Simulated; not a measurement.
# PSc, a composed functional: a self-consistent calculation at fixed positions

Program: an electronic-structure code (development build), plane waves with its own PAW datasets. The cell is a known structure type with other elements put in, at an estimated volume. It was generated, and needn't be a real material.

## Input

Lengths are in Å, energies in eV and positions fractional. Keys for the starting density, mixing and convergence are left out.

```yaml
crystal:
  lattice:
    - [0.0, 2.667573, 2.667573]
    - [2.667573, 0.0, 2.667573]
    - [2.667573, 2.667573, 0.0]
  atoms:
    - { symbol: P, position: [0.5, 0.5, 0.5] }
    - { symbol: Sc, position: [0.0, 0.0, 0.0] }
kpoints:
  mp_grid: { grid: [4, 4, 4], shift: [0, 0, 0] }
magnetization:
  spin_polarized: false
scf:
  occupations: { method: fermi_dirac }
hamiltonian:
  pseudopotentials: { kind: paw }
  xc: { preset: r2scan0, exx: 0.347 }
basis:
  ecutwfc: 500
```

## Result

The hybrid ran on the mesh above. Its free energy and density were then corrected to a 6×6×6 mesh, by adding the change that an r2SCAN run showed between the two meshes.

- Free energy: -2902.0392 eV per cell, -1451.0196 eV per atom (its zero depends on the PAW datasets)
- Valence electrons: 16
- k-points at the start of the run: 8
- Spin: not polarised

Electrons near each atom are the smooth valence density's integral over a sphere (radii in Å: P 1.39, Sc 1.40). The spheres may overlap, only waves up to 11 Å⁻¹ are summed, and the values aren't ionic charges.

| Atom | Electrons |
|---|---|
| P 1 | 4.74 |
| Sc 2 | 9.46 |

Long-wave Fourier components of the smooth valence density, as its integral over the cell times exp(-iG·r), in electrons:

| h k l | d, Å | Re | Im |
|---|---|---|---|
| 0 0 1 | 3.080 | 4.38 | 0.00 |
| 0 1 0 | 3.080 | 4.38 | 0.00 |
| 1 0 0 | 3.080 | 4.38 | 0.00 |
| 1 1 1 | 3.080 | 4.38 | 0.00 |
| 0 1 1 | 2.668 | 6.93 | 0.00 |
| 1 0 1 | 2.668 | 6.93 | 0.00 |
| 1 1 0 | 2.668 | 6.93 | 0.00 |
| 0 1 -1 | 1.886 | 3.82 | 0.00 |
| 1 0 -1 | 1.886 | 3.82 | 0.00 |
| 1 1 2 | 1.886 | 3.82 | 0.00 |
| 1 2 1 | 1.886 | 3.82 | 0.00 |
| 1 -1 0 | 1.886 | 3.82 | 0.00 |
| 2 1 1 | 1.886 | 3.82 | 0.00 |
| 0 1 2 | 1.609 | 2.99 | 0.00 |

This state isn't known to be the ground state.
